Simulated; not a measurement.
# PdI2Br4Cs2, PBE: a self-consistent calculation at fixed positions

Program: an electronic-structure code (development build), plane waves with its own PAW datasets. The cell is a crystal's, with a point defect. It was generated, and needn't be a real material.

## Input

Lengths are in Å, energies in eV and positions fractional. Keys for the starting density, mixing and convergence are left out.

```yaml
crystal:
  lattice:
    - [-4.46177, 4.442752, 4.695383]
    - [4.421425, -4.378275, 4.597433]
    - [4.404285, 4.32079, -4.635133]
  atoms:
    - { symbol: Pd, position: [0.004643, 0.979129, 0.997102] }
    - { symbol: I, position: [0.329459, 0.344765, 0.968066] }
    - { symbol: Br, position: [0.647889, 0.642593, 0.997634] }
    - { symbol: Cs, position: [0.750018, 0.256027, 0.493689] }
    - { symbol: Cs, position: [0.234589, 0.736701, 0.47086] }
    - { symbol: Br, position: [0.199559, 0.196477, 0.380836] }
    - { symbol: I, position: [0.203488, 0.807022, 0.997649] }
    - { symbol: Br, position: [0.818852, 0.789854, 0.613243] }
    - { symbol: Br, position: [0.808682, 0.207843, 0.998742] }
kpoints:
  mp_grid: { grid: [3, 3, 3], shift: [0.0, 0.0, 0.5] }
magnetization:
  spin_polarized: false
scf:
  occupations: { method: fermi_dirac }
  lower_state_search: "off"
hamiltonian:
  pseudopotentials: { kind: paw }
  xc: pbe
basis:
  ecutwfc: 420
```

## Result

- Free energy: -44480.5185 eV per cell, -4942.2798 eV per atom (its zero depends on the PAW datasets)
- Energy extrapolated to zero smearing: -44480.5053 eV per cell
- Valence electrons: 98
- k-points at the start of the run: 14
- Spin: not polarised

Electrons near each atom are the smooth valence density's integral over a sphere (radii in Å: Pd 1.40, I 1.40, Br 1.40, Cs 1.40). The spheres may overlap, only waves up to 11 Å⁻¹ are summed, and the values aren't ionic charges.

| Atom | Electrons |
|---|---|
| Pd 1 | 17.52 |
| I 2 | 14.94 |
| Br 3 | 5.92 |
| Cs 4 | 6.68 |
| Cs 5 | 6.68 |
| Br 6 | 6.13 |
| I 7 | 15.26 |
| Br 8 | 6.13 |
| Br 9 | 6.04 |

Long-wave Fourier components of the smooth valence density, as its integral over the cell times exp(-iG·r), in electrons:

| h k l | d, Å | Re | Im |
|---|---|---|---|
| 1 0 -1 | 6.426 | 13.8 | -16.7 |
| 1 0 0 | 6.419 | 16.9 | -18.0 |
| 0 1 0 | 6.372 | 13.3 | 2.73 |
| 0 1 -1 | 6.332 | 13.5 | 4.33 |
| 1 -1 0 | 6.259 | 17.9 | -8.41 |
| 0 0 1 | 6.178 | 35.0 | 1.94 |
| 1 1 -1 | 4.646 | 26.8 | 7.90 |
| 1 -1 -1 | 4.412 | 20.0 | -9.05 |
| 1 -1 1 | 4.381 | 20.7 | -1.73 |
| 2 0 -1 | 3.759 | 11.3 | 1.32 |
| 1 1 0 | 3.720 | 24.8 | 7.58 |
| 1 1 -2 | 3.707 | 29.8 | 6.32 |
| 0 2 -1 | 3.703 | 13.8 | 17.0 |
| 2 -1 -1 | 3.663 | -6.86 | -4.57 |

This state isn't known to be the ground state.
